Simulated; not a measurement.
# MoS2Cr, a composed functional: a self-consistent calculation at fixed positions

Program: an electronic-structure code (development build), plane waves with its own PAW datasets. The cell is a known structure type with other elements put in, at an estimated volume. It was generated, and needn't be a real material.

## Input

Lengths are in Å, energies in eV and positions fractional. Keys for the starting density, mixing and convergence are left out.

```yaml
crystal:
  lattice:
    - [3.42353152, 0.0, 0.0]
    - [-1.71176576, 2.96487169, 0.0]
    - [-1.71176576, 0.98829056, 6.29359176]
  atoms:
    - { symbol: Mo, position: [0.5, 0.5, 0.5], spin: 2.0 }
    - { symbol: S, position: [0.263, 0.737, 0.789], spin: 0.0 }
    - { symbol: S, position: [0.737, 0.263, 0.211], spin: 0.0 }
    - { symbol: Cr, position: [0.0, 0.0, 0.0], spin: 3.0 }
kpoints:
  mp_grid: { grid: [4, 4, 2], shift: [0, 0, 0] }
magnetization:
  spin_polarized: true
scf:
  occupations: { method: fermi_dirac }
hamiltonian:
  pseudopotentials: { kind: paw }
  xc:
    exchange: pbe
    correlation: pbe
    exx: [{ coeff: 0.239, omega: 1.012 }, { coeff: 0.073 }]
basis:
  ecutwfc: 420
```

## Result

The hybrid ran on the mesh above. Its free energy and density were then corrected to a 6×6×3 mesh, by adding the change that a PBE run showed between the two meshes.

- Free energy: -10140.3742 eV per cell, -2535.0936 eV per atom (its zero depends on the PAW datasets)
- Valence electrons: 40
- k-points at the start of the run: 14
- Spin: collinear
- Total spin moment of the cell: about 5.0 μB

Electrons near each atom are the smooth valence density's integral over a sphere (radii in Å: Mo 1.40, S 1.32, Cr 1.40). The spheres may overlap, only waves up to 11 Å⁻¹ are summed, and the values aren't ionic charges. The spin moments are the program's own, from other spheres that don't overlap.

| Atom | Electrons | Spin moment, μB |
|---|---|---|
| Mo 1 | 12.32 | 0.74 |
| S 2 | 5.59 | -0.05 |
| S 3 | 5.59 | -0.05 |
| Cr 4 | 13.55 | 3.11 |

Long-wave Fourier components of the smooth valence density, as its integral over the cell times exp(-iG·r), in electrons:

| h k l | d, Å | Re | Im |
|---|---|---|---|
| 0 0 1 | 6.294 | 2.96 | 0.00 |
| 0 0 2 | 3.147 | 12.7 | 0.00 |
| 1 0 0 | 2.929 | 1.36 | 0.00 |
| 1 -1 -1 | 2.929 | 1.37 | 0.00 |
| 0 1 0 | 2.929 | 1.36 | 0.00 |
| 1 0 -1 | 2.829 | 11.6 | 0.00 |
| 1 -1 0 | 2.829 | 11.6 | 0.00 |
| 0 1 1 | 2.829 | 11.6 | 0.00 |
| 1 0 1 | 2.511 | 17.8 | 0.00 |
| 1 -1 -2 | 2.511 | 17.8 | 0.00 |
| 0 1 -1 | 2.511 | 17.8 | 0.00 |
| 0 1 2 | 2.332 | 0.92 | 0.00 |
| 1 0 -2 | 2.332 | 0.92 | 0.00 |
| 1 -1 1 | 2.332 | 0.91 | 0.00 |

This state isn't known to be the ground state.
